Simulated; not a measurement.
# ThCl6Cs2, r2SCAN: a self-consistent calculation at fixed positions

Program: an electronic-structure code (development build), plane waves with its own PAW datasets. The cell is strained, with displaced atoms. It was generated, and needn't be a real material.

## Input

Lengths are in Å, energies in eV and positions fractional. Keys for the starting density, mixing and convergence are left out.

```yaml
crystal:
  lattice:
    - [7.669673, -0.006421, 0.107622]
    - [-3.840397, 6.716276, -0.076087]
    - [0.085345, -0.020398, 6.114322]
  atoms:
    - { symbol: Th, position: [0.011779, 0.009756, 0.994173] }
    - { symbol: Cl, position: [0.180393, 0.814702, 0.277121] }
    - { symbol: Cl, position: [0.180331, 0.378425, 0.259591] }
    - { symbol: Cl, position: [0.640949, 0.846116, 0.28564] }
    - { symbol: Cl, position: [0.815215, 0.164697, 0.742046] }
    - { symbol: Cl, position: [0.367599, 0.158958, 0.749087] }
    - { symbol: Cl, position: [0.827506, 0.648587, 0.724783] }
    - { symbol: Cs, position: [0.328748, 0.673134, 0.75211] }
    - { symbol: Cs, position: [0.66638, 0.324688, 0.254754] }
kpoints:
  mp_grid: { grid: [3, 3, 3], shift: [0.5, 0.0, 0.5] }
magnetization:
  spin_polarized: false
scf:
  occupations: { method: fermi_dirac, width: 0.0171 }
  lower_state_search: "off"
hamiltonian:
  pseudopotentials: { kind: paw }
  xc: r2scan
basis:
  ecutwfc: 500
```

## Result

- Free energy: -31138.3697 eV per cell, -3459.8189 eV per atom (its zero depends on the PAW datasets)
- Energy extrapolated to zero smearing: -31138.3697 eV per cell
- Valence electrons: 72
- k-points at the start of the run: 14
- Spin: not polarised

Electrons near each atom are the smooth valence density's integral over a sphere (radii in Å: Th 1.40, Cl 1.28, Cs 1.40). The spheres may overlap, only waves up to 11 Å⁻¹ are summed, and the values aren't ionic charges.

| Atom | Electrons |
|---|---|
| Th 1 | 8.24 |
| Cl 2 | 6.18 |
| Cl 3 | 6.18 |
| Cl 4 | 6.18 |
| Cl 5 | 6.20 |
| Cl 6 | 6.21 |
| Cl 7 | 6.18 |
| Cs 8 | 6.68 |
| Cs 9 | 6.67 |

Long-wave Fourier components of the smooth valence density, as its integral over the cell times exp(-iG·r), in electrons:

| h k l | d, Å | Re | Im |
|---|---|---|---|
| 0 1 0 | 6.713 | 6.90 | 0.45 |
| 1 -1 0 | 6.662 | 1.50 | 0.50 |
| 1 0 0 | 6.654 | 4.67 | -0.59 |
| 0 0 1 | 6.112 | 4.32 | 0.39 |
| 1 -1 1 | 4.567 | 9.33 | 0.98 |
| 1 0 1 | 4.549 | 4.62 | -1.23 |
| 0 1 -1 | 4.535 | 5.47 | -3.63 |
| 0 1 1 | 4.505 | 6.87 | -0.78 |
| 1 0 -1 | 4.455 | 8.04 | -1.68 |
| 1 -1 -1 | 4.443 | 3.67 | -1.11 |
| 1 -2 0 | 3.868 | 5.38 | 0.14 |
| 1 1 0 | 3.862 | 5.41 | 1.54 |
| 2 -1 0 | 3.834 | 6.02 | 0.71 |
| 0 2 0 | 3.357 | -8.62 | -0.93 |

This state isn't known to be the ground state.
